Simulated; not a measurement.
# MoKRb2F6, PBE: a self-consistent calculation at fixed positions

Program: an electronic-structure code (development build), plane waves with its own PAW datasets. The cell matches entry 1527539 of the Crystallography Open Database, at 1.005 times its volume per atom.

## Input

Lengths are in Å, energies in eV and positions fractional. Keys for the starting density, mixing and convergence are left out.

```yaml
crystal:
  lattice:
    - [0.0, 4.463079, 4.463079]
    - [4.463079, 0.0, 4.463079]
    - [4.463079, 4.463079, 0.0]
  atoms:
    - { symbol: Mo, position: [0.0, 0.0, 0.0] }
    - { symbol: K, position: [0.5, 0.5, 0.5] }
    - { symbol: Rb, position: [0.25, 0.25, 0.25] }
    - { symbol: Rb, position: [0.75, 0.75, 0.75] }
    - { symbol: F, position: [0.773, 0.227, 0.227] }
    - { symbol: F, position: [0.227, 0.773, 0.227] }
    - { symbol: F, position: [0.227, 0.773, 0.773] }
    - { symbol: F, position: [0.773, 0.227, 0.773] }
    - { symbol: F, position: [0.227, 0.227, 0.773] }
    - { symbol: F, position: [0.773, 0.773, 0.227] }
kpoints:
  mp_grid: { grid: [4, 4, 4], shift: [0.0, 0.0, 0.0] }
magnetization:
  spin_polarized: false
scf:
  occupations: { method: fermi_dirac }
  lower_state_search: "off"
hamiltonian:
  pseudopotentials: { kind: paw }
  xc: pbe
basis:
  ecutwfc: 420
```

## Result

- Free energy: -17886.8168 eV per cell, -1788.6817 eV per atom (its zero depends on the PAW datasets)
- Energy extrapolated to zero smearing: -17886.6141 eV per cell
- Valence electrons: 83
- k-points at the start of the run: 8
- Spin: not polarised

Electrons near each atom are the smooth valence density's integral over a sphere (radii in Å: Mo 1.40, K 1.40, Rb 1.40, F 0.96). The spheres may overlap, only waves up to 11 Å⁻¹ are summed, and the values aren't ionic charges.

| Atom | Electrons |
|---|---|
| Mo 1 | 13.00 |
| K 2 | 7.99 |
| Rb 3 | 7.45 |
| Rb 4 | 7.45 |
| F 5 | 6.73 |
| F 6 | 6.73 |
| F 7 | 6.73 |
| F 8 | 6.73 |
| F 9 | 6.73 |
| F 10 | 6.73 |

Long-wave Fourier components of the smooth valence density, as its integral over the cell times exp(-iG·r), in electrons:

| h k l | d, Å | Re | Im |
|---|---|---|---|
| 0 0 1 | 5.154 | 9.54 | 0.00 |
| 0 1 0 | 5.154 | 9.54 | 0.00 |
| 1 0 0 | 5.154 | 9.54 | 0.00 |
| 1 1 1 | 5.154 | 9.54 | 0.00 |
| 0 1 1 | 4.463 | 18.2 | 0.00 |
| 1 0 1 | 4.463 | 18.2 | 0.00 |
| 1 1 0 | 4.463 | 18.2 | 0.00 |
| 0 1 -1 | 3.156 | 11.8 | 0.00 |
| 1 0 -1 | 3.156 | 11.8 | 0.00 |
| 1 1 2 | 3.156 | 11.8 | 0.00 |
| 1 2 1 | 3.156 | 11.8 | 0.00 |
| 1 -1 0 | 3.156 | 11.8 | 0.00 |
| 2 1 1 | 3.156 | 11.8 | 0.00 |
| 0 1 2 | 2.691 | 0.90 | 0.00 |

This state isn't known to be the ground state.
